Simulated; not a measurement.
# Se6YbNd2, LDA: a self-consistent calculation at fixed positions

Program: an electronic-structure code (development build), plane waves with its own PAW datasets. The cell is a crystal's, with a point defect. It was generated, and needn't be a real material.

## Input

Lengths are in Å, energies in eV and positions fractional. Keys for the starting density, mixing and convergence are left out.

```yaml
crystal:
  lattice:
    - [3.993187, -0.015984, -0.065761]
    - [2.022651, -6.525422, 0.055395]
    - [0.162024, 0.133411, -9.611774]
  atoms:
    - { symbol: Se, position: [0.076154, 0.823464, 0.747134] }
    - { symbol: Se, position: [0.916299, 0.174485, 0.248002] }
    - { symbol: Yb, position: [0.992584, 0.996696, 0.497276] }
    - { symbol: Se, position: [0.345524, 0.288768, 0.939511] }
    - { symbol: Se, position: [0.645484, 0.71156, 0.442197] }
    - { symbol: Se, position: [0.64583, 0.707901, 0.06214] }
    - { symbol: Se, position: [0.35294, 0.283928, 0.560869] }
    - { symbol: Nd, position: [0.767859, 0.492002, 0.749995] }
    - { symbol: Nd, position: [0.248713, 0.486167, 0.256266] }
kpoints:
  mp_grid: { grid: [5, 3, 2], shift: [0.0, 0.0, 0.0] }
magnetization:
  spin_polarized: false
scf:
  occupations: { method: fermi_dirac }
  lower_state_search: "off"
hamiltonian:
  pseudopotentials: { kind: paw }
  xc: lda
basis:
  ecutwfc: 420
```

## Result

- Free energy: -60156.8203 eV per cell, -6684.0911 eV per atom (its zero depends on the PAW datasets)
- Energy extrapolated to zero smearing: -60156.2424 eV per cell
- Valence electrons: 148
- k-points at the start of the run: 16
- Spin: not polarised

Electrons near each atom are the smooth valence density's integral over a sphere (radii in Å: Se 1.40, Yb 1.40, Nd 1.40). The spheres may overlap, only waves up to 11 Å⁻¹ are summed, and the values aren't ionic charges.

| Atom | Electrons |
|---|---|
| Se 1 | 14.93 |
| Se 2 | 14.98 |
| Yb 3 | 22.17 |
| Se 4 | 14.74 |
| Se 5 | 15.06 |
| Se 6 | 14.70 |
| Se 7 | 15.07 |
| Nd 8 | 11.44 |
| Nd 9 | 11.46 |

Long-wave Fourier components of the smooth valence density, as its integral over the cell times exp(-iG·r), in electrons:

| h k l | d, Å | Re | Im |
|---|---|---|---|
| 0 0 1 | 9.605 | -23.5 | -0.25 |
| 0 1 0 | 6.515 | -1.96 | -1.21 |
| 0 1 -1 | 5.463 | -15.7 | -0.59 |
| 0 1 1 | 5.324 | -26.3 | -1.23 |
| 0 0 2 | 4.803 | 12.6 | 0.06 |
| 0 1 -2 | 3.918 | 15.2 | 1.85 |
| 1 1 0 | 3.826 | 5.98 | 0.95 |
| 0 1 2 | 3.816 | 15.9 | 1.20 |
| 1 0 0 | 3.807 | 11.6 | 0.86 |
| 1 0 1 | 3.589 | -7.12 | 0.21 |
| 1 1 1 | 3.584 | -29.5 | -2.83 |
| 1 1 -1 | 3.525 | -5.85 | -0.94 |
| 1 0 -1 | 3.492 | -27.6 | -1.68 |
| 0 2 0 | 3.258 | -22.8 | 1.53 |

This state isn't known to be the ground state.
